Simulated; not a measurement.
# Ti2Te2, r2SCAN: a self-consistent calculation at fixed positions

Program: an electronic-structure code (development build), plane waves with its own PAW datasets. The cell is a known structure type with other elements put in, at an estimated volume. It was generated, and needn't be a real material.

## Input

Lengths are in Å, energies in eV and positions fractional. Keys for the starting density, mixing and convergence are left out.

```yaml
crystal:
  lattice:
    - [5.88859141, 2.9442957, 2.9442957]
    - [2.9442957, 5.88859141, 2.9442957]
    - [2.9442957, 2.9442957, 5.88859141]
  atoms:
    - { symbol: Ti, position: [0.0, 0.0, 0.0], spin: 2.0 }
    - { symbol: Ti, position: [0.5, 0.5, 0.5], spin: -2.0 }
    - { symbol: Te, position: [0.25, 0.25, 0.25] }
    - { symbol: Te, position: [0.75, 0.75, 0.75] }
kpoints:
  mp_grid: { grid: [5, 5, 5], shift: [0.0, 0.0, 0.0] }
magnetization:
  spin_polarized: true
scf:
  occupations: { method: fermi_dirac, width: 0.0541 }
hamiltonian:
  pseudopotentials: { kind: paw }
  xc: r2scan
basis:
  ecutwfc: 500
```

## Result

- Free energy: -19000.8670 eV per cell, -4750.2168 eV per atom (its zero depends on the PAW datasets)
- Energy extrapolated to zero smearing: -19000.8646 eV per cell
- Valence electrons: 56
- k-points at the start of the run: 63 (the crystal's symmetry wasn't imposed)
- Spin: collinear
- Total spin moment of the cell: about 0.0 μB

Electrons near each atom are the smooth valence density's integral over a sphere (radii in Å: Ti 1.40, Te 1.40). The spheres may overlap, only waves up to 11 Å⁻¹ are summed, and the values aren't ionic charges. The spin moments are the program's own, from other spheres that don't overlap.

| Atom | Electrons | Spin moment, μB |
|---|---|---|
| Ti 1 | 10.61 | 1.61 |
| Ti 2 | 10.61 | -1.61 |
| Te 3 | 14.28 | 0.00 |
| Te 4 | 14.28 | 0.00 |

Long-wave Fourier components of the smooth valence density, as its integral over the cell times exp(-iG·r), in electrons:

| h k l | d, Å | Re | Im |
|---|---|---|---|
| 1 1 0 | 3.400 | -4.89 | 0.00 |
| 0 1 1 | 3.400 | -4.95 | 0.00 |
| 1 0 1 | 3.400 | -4.95 | 0.00 |
| 2 2 2 | 3.400 | -4.94 | 0.00 |
| 1 2 1 | 2.944 | 32.9 | 0.00 |
| 1 1 2 | 2.944 | 32.8 | 0.00 |
| 2 1 1 | 2.944 | 32.9 | 0.00 |
| 0 1 -1 | 2.082 | 23.1 | 0.00 |
| 1 0 -1 | 2.082 | 23.1 | 0.00 |
| 1 -1 0 | 2.082 | 22.8 | 0.00 |
| 2 3 3 | 2.082 | 22.8 | 0.00 |
| 3 2 3 | 2.082 | 22.8 | 0.00 |
| 3 3 2 | 2.082 | 23.0 | 0.00 |
| 0 0 2 | 1.776 | -1.67 | 0.00 |

This state isn't known to be the ground state.
